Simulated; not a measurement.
# F6KZnCs2, PBE: a self-consistent calculation at fixed positions

Program: an electronic-structure code (development build), plane waves with its own PAW datasets. The cell is a known structure type with other elements put in, then strained and with its atoms displaced. It was generated, and needn't be a real material.

## Input

Lengths are in Å, energies in eV and positions fractional. Keys for the starting density, mixing and convergence are left out.

```yaml
crystal:
  lattice:
    - [0.029135, 4.691703, 4.685841]
    - [4.720167, 0.027016, 4.687961]
    - [4.716087, 4.689742, 0.031096]
  atoms:
    - { symbol: F, position: [0.788698, 0.216601, 0.241941] }
    - { symbol: F, position: [0.245989, 0.742734, 0.248357] }
    - { symbol: F, position: [0.201574, 0.777935, 0.787849] }
    - { symbol: F, position: [0.766438, 0.244111, 0.760021] }
    - { symbol: F, position: [0.246269, 0.231265, 0.766928] }
    - { symbol: F, position: [0.759634, 0.768221, 0.226834] }
    - { symbol: K, position: [0.477816, 0.505334, 0.505575] }
    - { symbol: Zn, position: [0.977027, 0.998219, 0.011589] }
    - { symbol: Cs, position: [0.237406, 0.249037, 0.250767] }
    - { symbol: Cs, position: [0.723474, 0.74659, 0.781471] }
kpoints:
  mp_grid: { grid: [4, 4, 4], shift: [0.0, 0.0, 0.5] }
magnetization:
  spin_polarized: false
scf:
  occupations: { method: fermi_dirac }
  lower_state_search: "off"
hamiltonian:
  pseudopotentials: { kind: paw }
  xc: pbe
basis:
  ecutwfc: 420
```

## Result

- Free energy: -21055.0639 eV per cell, -2105.5064 eV per atom (its zero depends on the PAW datasets)
- Energy extrapolated to zero smearing: -21054.8996 eV per cell
- Valence electrons: 81
- k-points at the start of the run: 32
- Spin: not polarised

Electrons near each atom are the smooth valence density's integral over a sphere (radii in Å: F 0.96, K 1.40, Zn 1.40, Cs 1.40). The spheres may overlap, only waves up to 11 Å⁻¹ are summed, and the values aren't ionic charges.

| Atom | Electrons |
|---|---|
| F 1 | 6.62 |
| F 2 | 6.60 |
| F 3 | 6.62 |
| F 4 | 6.61 |
| F 5 | 6.59 |
| F 6 | 6.63 |
| K 7 | 7.96 |
| Zn 8 | 10.95 |
| Cs 9 | 6.68 |
| Cs 10 | 6.68 |

Long-wave Fourier components of the smooth valence density, as its integral over the cell times exp(-iG·r), in electrons:

| h k l | d, Å | Re | Im |
|---|---|---|---|
| 1 1 1 | 5.442 | 5.14 | 0.24 |
| 0 1 0 | 5.400 | 6.98 | 0.40 |
| 1 0 0 | 5.397 | 7.48 | 0.48 |
| 0 0 1 | 5.394 | 8.25 | -0.77 |
| 0 1 1 | 4.703 | 19.4 | 1.29 |
| 1 0 1 | 4.677 | 18.4 | 1.22 |
| 1 1 0 | 4.671 | 18.6 | 1.61 |
| 1 2 1 | 3.326 | 10.3 | 1.86 |
| 1 1 2 | 3.325 | 10.2 | 2.23 |
| 2 1 1 | 3.315 | 9.38 | 4.98 |
| 1 -1 0 | 3.308 | 10.9 | 3.44 |
| 1 0 -1 | 3.303 | 10.5 | 3.38 |
| 0 1 -1 | 3.295 | 9.92 | 2.25 |
| 1 2 2 | 2.844 | 1.59 | 0.65 |

This state isn't known to be the ground state.
